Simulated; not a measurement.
# F6AsK, HSE06: a self-consistent calculation at fixed positions

Program: an electronic-structure code (development build), plane waves with its own PAW datasets. The cell matches entry 2310854 of the Crystallography Open Database, at 1.041 times its volume per atom.

## Input

Lengths are in Å, energies in eV and positions fractional. Keys for the starting density, mixing and convergence are left out.

```yaml
crystal:
  lattice:
    - [3.72548, 2.150908, 2.444132]
    - [-3.72548, 2.150908, 2.444132]
    - [0.0, -4.301815, 2.444132]
  atoms:
    - { symbol: F, position: [0.269, 0.269, 0.918] }
    - { symbol: F, position: [0.918, 0.269, 0.269] }
    - { symbol: F, position: [0.269, 0.918, 0.269] }
    - { symbol: F, position: [0.731, 0.731, 0.082] }
    - { symbol: F, position: [0.082, 0.731, 0.731] }
    - { symbol: F, position: [0.731, 0.082, 0.731] }
    - { symbol: As, position: [0.0, 0.0, 0.0] }
    - { symbol: K, position: [0.5, 0.5, 0.5] }
kpoints:
  mp_grid: { grid: [2, 2, 2], shift: [0, 0, 0] }
magnetization:
  spin_polarized: false
scf:
  occupations: { method: fermi_dirac }
hamiltonian:
  pseudopotentials: { kind: paw }
  xc: hse06
basis:
  ecutwfc: 420
```

## Result

The hybrid ran on the mesh above. Its free energy and density were then corrected to a 4×4×4 mesh, by adding the change that a PBE run showed between the two meshes.

- Free energy: -11246.2568 eV per cell, -1405.7821 eV per atom (its zero depends on the PAW datasets)
- Valence electrons: 66
- k-points at the start of the run: 4
- Spin: not polarised

Electrons near each atom are the smooth valence density's integral over a sphere (radii in Å: F 0.96, As 1.40, K 1.40). The spheres may overlap, only waves up to 11 Å⁻¹ are summed, and the values aren't ionic charges.

| Atom | Electrons |
|---|---|
| F 1 | 6.69 |
| F 2 | 6.69 |
| F 3 | 6.69 |
| F 4 | 6.69 |
| F 5 | 6.69 |
| F 6 | 6.69 |
| As 7 | 15.15 |
| K 8 | 7.81 |

Long-wave Fourier components of the smooth valence density, as its integral over the cell times exp(-iG·r), in electrons:

| h k l | d, Å | Re | Im |
|---|---|---|---|
| 0 0 1 | 4.844 | 13.3 | 0.00 |
| 1 0 0 | 4.844 | 13.3 | 0.00 |
| 0 1 0 | 4.844 | 13.3 | 0.00 |
| 1 0 -1 | 3.725 | 14.5 | 0.00 |
| 0 1 -1 | 3.725 | 14.5 | 0.00 |
| 1 -1 0 | 3.725 | 14.5 | 0.00 |
| 1 0 1 | 3.188 | 13.0 | 0.00 |
| 1 1 0 | 3.188 | 13.0 | 0.00 |
| 0 1 1 | 3.188 | 13.0 | 0.00 |
| 1 1 -1 | 2.953 | 15.4 | 0.00 |
| 1 -1 -1 | 2.953 | 15.4 | 0.00 |
| 1 -1 1 | 2.953 | 15.4 | 0.00 |
| 1 1 1 | 2.444 | -23.3 | 0.00 |
| 0 0 2 | 2.422 | -1.25 | 0.00 |

This state isn't known to be the ground state.
